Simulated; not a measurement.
# ScRh6B2Y, PBE: a self-consistent calculation at fixed positions

Program: an electronic-structure code (development build), plane waves with its own PAW datasets. The cell is a stack of two films. It was generated, and needn't be a real material.

## Input

Lengths are in Å, energies in eV and positions fractional. Keys for the starting density, mixing and convergence are left out.

```yaml
crystal:
  lattice:
    - [4.119444, 0.020994, -0.040275]
    - [-0.020994, -4.098563, 0.003775]
    - [-0.089242, -0.008365, 9.086937]
  atoms:
    - { symbol: Sc, position: [0.628811, 0.848093, 0.325816] }
    - { symbol: Rh, position: [0.064596, 0.833981, 0.112258] }
    - { symbol: Rh, position: [0.599921, 0.371931, 0.0944] }
    - { symbol: Rh, position: [0.112367, 0.330857, 0.335246] }
    - { symbol: B, position: [0.121825, 0.365851, 0.1062] }
    - { symbol: "Y", position: [0.135723, 0.014111, 0.606151] }
    - { symbol: Rh, position: [0.694719, 0.020572, 0.833251] }
    - { symbol: Rh, position: [0.156126, 0.507077, 0.845768] }
    - { symbol: Rh, position: [0.664057, 0.533135, 0.598819] }
    - { symbol: B, position: [0.634371, 0.510259, 0.860085] }
kpoints:
  mp_grid: { grid: [5, 5, 2], shift: [0.5, 0.5, 0.0] }
magnetization:
  spin_polarized: false
scf:
  occupations: { method: fermi_dirac }
  lower_state_search: "off"
hamiltonian:
  pseudopotentials: { kind: paw }
  xc: pbe
basis:
  ecutwfc: 420
```

## Result

- Free energy: -44717.6946 eV per cell, -4471.7695 eV per atom (its zero depends on the PAW datasets)
- Energy extrapolated to zero smearing: -44717.5829 eV per cell
- Valence electrons: 130
- k-points at the start of the run: 26
- Spin: not polarised

Electrons near each atom are the smooth valence density's integral over a sphere (radii in Å: Sc 1.40, Rh 1.40, B 1.15, Y 1.40). The spheres may overlap, only waves up to 11 Å⁻¹ are summed, and the values aren't ionic charges.

| Atom | Electrons |
|---|---|
| Sc 1 | 9.57 |
| Rh 2 | 16.50 |
| Rh 3 | 16.54 |
| Rh 4 | 16.29 |
| B 5 | 3.44 |
| Y 6 | 9.05 |
| Rh 7 | 16.45 |
| Rh 8 | 16.48 |
| Rh 9 | 16.21 |
| B 10 | 3.29 |

Long-wave Fourier components of the smooth valence density, as its integral over the cell times exp(-iG·r), in electrons:

| h k l | d, Å | Re | Im |
|---|---|---|---|
| 0 0 1 | 9.086 | 12.8 | 0.83 |
| 0 0 2 | 4.543 | -9.58 | -3.17 |
| 1 0 0 | 4.119 | 6.89 | 7.17 |
| 0 1 0 | 4.098 | -13.4 | -3.48 |
| 1 0 -1 | 3.779 | 9.61 | 5.18 |
| 0 1 1 | 3.738 | -2.45 | -0.55 |
| 0 1 -1 | 3.733 | 3.83 | 1.51 |
| 1 0 1 | 3.724 | -6.17 | -7.17 |
| 1 0 -2 | 3.082 | -10.8 | -2.20 |
| 0 1 2 | 3.046 | 2.28 | 4.60 |
| 0 1 -2 | 3.041 | -12.8 | -2.60 |
| 0 0 3 | 3.029 | -8.52 | -2.17 |
| 1 0 2 | 3.022 | 2.60 | 6.57 |
| 1 -1 0 | 2.920 | 6.77 | 2.47 |

This state isn't known to be the ground state.
